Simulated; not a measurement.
# KCdN3O6, r2SCAN: a self-consistent calculation at fixed positions

Program: an electronic-structure code (development build), plane waves with its own PAW datasets. The cell is a crystal's, with a point defect. It was generated, and needn't be a real material.

## Input

Lengths are in Å, energies in eV and positions fractional. Keys for the starting density, mixing and convergence are left out.

```yaml
crystal:
  lattice:
    - [3.872829, 2.215176, 3.156008]
    - [-3.796864, 2.191757, 3.078142]
    - [0.0177, -4.451419, 3.149103]
  atoms:
    - { symbol: K, position: [0.639818, 0.632857, 0.638698] }
    - { symbol: Cd, position: [0.106229, 0.117018, 0.111399] }
    - { symbol: "N", position: [0.924017, 0.166244, 0.685803] }
    - { symbol: O, position: [0.684961, 0.924943, 0.159652] }
    - { symbol: O, position: [0.163869, 0.684759, 0.923434] }
    - { symbol: "N", position: [0.125627, 0.177752, 0.561119] }
    - { symbol: O, position: [0.564387, 0.132837, 0.170966] }
    - { symbol: "N", position: [0.170146, 0.56709, 0.126704] }
    - { symbol: O, position: [0.324225, 0.16026, 0.683659] }
    - { symbol: O, position: [0.68982, 0.326056, 0.16814] }
    - { symbol: O, position: [0.161655, 0.686502, 0.326609] }
kpoints:
  mp_grid: { grid: [4, 4, 4], shift: [0.0, 0.0, 0.0] }
magnetization:
  spin_polarized: false
scf:
  occupations: { method: methfessel_paxton, width: 0.1844 }
  lower_state_search: "off"
hamiltonian:
  pseudopotentials: { kind: paw }
  xc: r2scan
basis:
  ecutwfc: 500
```

## Result

- Free energy: -14362.9086 eV per cell, -1305.7190 eV per atom (its zero depends on the PAW datasets)
- Energy extrapolated to zero smearing: -14362.9137 eV per cell
- Valence electrons: 80
- k-points at the start of the run: 36
- Spin: not polarised

Electrons near each atom are the smooth valence density's integral over a sphere (radii in Å: K 1.40, Cd 1.40, N 1.02, O 0.95). The spheres may overlap, only waves up to 11 Å⁻¹ are summed, and the values aren't ionic charges.

| Atom | Electrons |
|---|---|
| K 1 | 7.78 |
| Cd 2 | 18.48 |
| N 3 | 5.08 |
| O 4 | 5.85 |
| O 5 | 5.89 |
| N 6 | 5.75 |
| O 7 | 6.30 |
| N 8 | 5.88 |
| O 9 | 5.91 |
| O 10 | 5.98 |
| O 11 | 5.91 |

Long-wave Fourier components of the smooth valence density, as its integral over the cell times exp(-iG·r), in electrons:

| h k l | d, Å | Re | Im |
|---|---|---|---|
| 1 0 0 | 5.465 | 12.2 | -12.0 |
| 0 0 1 | 5.453 | 14.0 | -14.2 |
| 0 1 0 | 5.357 | 12.7 | -13.1 |
| 1 0 1 | 3.869 | 6.14 | -9.34 |
| 1 0 -1 | 3.850 | 8.14 | -1.25 |
| 1 -1 0 | 3.834 | 7.76 | 1.71 |
| 0 1 -1 | 3.830 | 11.4 | 2.60 |
| 1 1 0 | 3.817 | 3.77 | -8.37 |
| 0 1 1 | 3.813 | 3.65 | -11.2 |
| 1 -1 1 | 3.146 | -2.14 | 8.85 |
| 1 1 1 | 3.127 | 12.0 | -0.91 |
| 1 -1 -1 | 3.127 | -4.42 | -6.40 |
| 1 1 -1 | 3.126 | -3.07 | 7.92 |
| 2 0 0 | 2.732 | -6.93 | -31.9 |

This state isn't known to be the ground state.
